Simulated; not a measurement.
# Te2Th2O2, RPBE with spin-orbit coupling: a self-consistent calculation at fixed positions

Program: an electronic-structure code (development build), plane waves with its own PAW datasets. The cell is strained, with displaced atoms. It was generated, and needn't be a real material.

## Input

Lengths are in Å, energies in eV and positions fractional. Keys for the starting density, mixing and convergence are left out.

```yaml
crystal:
  lattice:
    - [4.088172, 0.082787, -0.05269]
    - [0.082787, 4.07559, 0.204832]
    - [-0.096471, 0.37503, 7.425182]
  atoms:
    - { symbol: Te, position: [0.279883, 0.237312, 0.634667] }
    - { symbol: Te, position: [0.737367, 0.757484, 0.357925] }
    - { symbol: Th, position: [0.243077, 0.239427, 0.129598] }
    - { symbol: Th, position: [0.735753, 0.737558, 0.838451] }
    - { symbol: O, position: [0.743005, 0.224969, 0.013026] }
    - { symbol: O, position: [0.242981, 0.76648, 0.990312] }
kpoints:
  mp_grid: { grid: [5, 5, 3], shift: [0.0, 0.5, 0.0] }
magnetization:
  noncollinear: true
  spin_orbit: true
scf:
  occupations: { method: fermi_dirac }
hamiltonian:
  pseudopotentials: { kind: paw_fr }
  xc: rpbe
basis:
  ecutwfc: 420
```

## Result

- Free energy: -41779.9334 eV per cell, -6963.3222 eV per atom (its zero depends on the PAW datasets)
- Energy extrapolated to zero smearing: -41779.9293 eV per cell
- Valence electrons: 68
- k-points at the start of the run: 38
- Spin: spinor wavefunctions, with every site's spin moment under 0.01 μB

Electrons near each atom are the smooth valence density's integral over a sphere (radii in Å: Te 1.40, Th 1.40, O 0.95). The spheres may overlap, only waves up to 11 Å⁻¹ are summed, and the values aren't ionic charges.

| Atom | Electrons |
|---|---|
| Te 1 | 14.27 |
| Te 2 | 14.24 |
| Th 3 | 8.79 |
| Th 4 | 8.66 |
| O 5 | 5.85 |
| O 6 | 5.84 |

Long-wave Fourier components of the smooth valence density, as its integral over the cell times exp(-iG·r), in electrons:

| h k l | d, Å | Re | Im |
|---|---|---|---|
| 0 0 1 | 7.395 | 4.44 | 0.59 |
| 1 0 0 | 4.084 | -3.43 | 0.13 |
| 0 1 0 | 4.057 | 2.80 | 0.04 |
| 0 1 1 | 3.720 | 8.01 | -0.94 |
| 0 0 2 | 3.697 | 3.21 | -0.94 |
| 1 0 -1 | 3.620 | -7.11 | 0.78 |
| 1 0 1 | 3.532 | 10.7 | -1.99 |
| 0 1 -1 | 3.414 | -7.29 | -0.08 |
| 1 1 0 | 2.942 | -17.0 | 0.29 |
| 0 1 2 | 2.882 | -24.9 | -3.01 |
| 1 -1 0 | 2.819 | 15.5 | -1.42 |
| 1 1 1 | 2.784 | 15.1 | -0.58 |
| 1 0 -2 | 2.781 | 22.7 | -2.72 |
| 1 -1 -1 | 2.717 | -17.8 | 0.60 |

This state isn't known to be the ground state.
